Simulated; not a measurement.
# GdCo2B2, r2SCAN: a self-consistent calculation at fixed positions

Program: an electronic-structure code (development build), plane waves with its own PAW datasets. The cell matches entry 1510994 of the Crystallography Open Database, at 0.987 times its volume per atom.

## Input

Lengths are in Å, energies in eV and positions fractional. Keys for the starting density, mixing and convergence are left out.

```yaml
crystal:
  lattice:
    - [0.0, 3.565616, 0.0]
    - [3.565616, 0.0, 0.0]
    - [1.782808, 1.782808, -4.679809]
  atoms:
    - { symbol: Gd, position: [0.0, 0.0, 0.0] }
    - { symbol: Co, position: [0.75, 0.25, 0.5] }
    - { symbol: Co, position: [0.25, 0.75, 0.5] }
    - { symbol: B, position: [0.375, 0.375, 0.25] }
    - { symbol: B, position: [0.625, 0.625, 0.75] }
kpoints:
  mp_grid: { grid: [5, 5, 4], shift: [0.0, 0.0, 0.5] }
magnetization:
  spin_polarized: false
scf:
  occupations: { method: methfessel_paxton, width: 0.0155 }
hamiltonian:
  pseudopotentials: { kind: paw }
  xc: r2scan
basis:
  ecutwfc: 500
```

## Result

- Free energy: -19915.9076 eV per cell, -3983.1815 eV per atom (its zero depends on the PAW datasets)
- Energy extrapolated to zero smearing: -19915.9076 eV per cell
- Valence electrons: 58
- k-points at the start of the run: 50 (the crystal's symmetry wasn't imposed)
- Spin: not polarised

Electrons near each atom are the smooth valence density's integral over a sphere (radii in Å: Gd 1.40, Co 1.39, B 1.15). The spheres may overlap, only waves up to 11 Å⁻¹ are summed, and the values aren't ionic charges.

| Atom | Electrons |
|---|---|
| Gd 1 | 15.93 |
| Co 2 | 17.24 |
| Co 3 | 17.24 |
| B 4 | 2.81 |
| B 5 | 2.81 |

Long-wave Fourier components of the smooth valence density, as its integral over the cell times exp(-iG·r), in electrons:

| h k l | d, Å | Re | Im |
|---|---|---|---|
| 0 0 1 | 4.680 | -15.8 | 0.00 |
| 0 1 0 | 3.332 | 9.20 | 0.00 |
| 0 1 1 | 3.332 | 9.19 | 0.00 |
| 1 0 0 | 3.332 | 9.20 | 0.00 |
| 1 0 1 | 3.332 | 9.20 | 0.00 |
| 1 1 1 | 2.521 | -11.9 | 0.00 |
| 1 -1 0 | 2.521 | -11.9 | 0.00 |
| 0 1 2 | 2.348 | 9.36 | 0.00 |
| 0 1 -1 | 2.348 | 9.35 | 0.00 |
| 1 0 2 | 2.348 | 9.35 | 0.00 |
| 1 0 -1 | 2.348 | 9.36 | 0.00 |
| 0 0 2 | 2.340 | 28.0 | 0.00 |
| 1 1 0 | 2.220 | 28.4 | 0.00 |
| 1 1 2 | 2.220 | 28.4 | 0.00 |

This state isn't known to be the ground state.
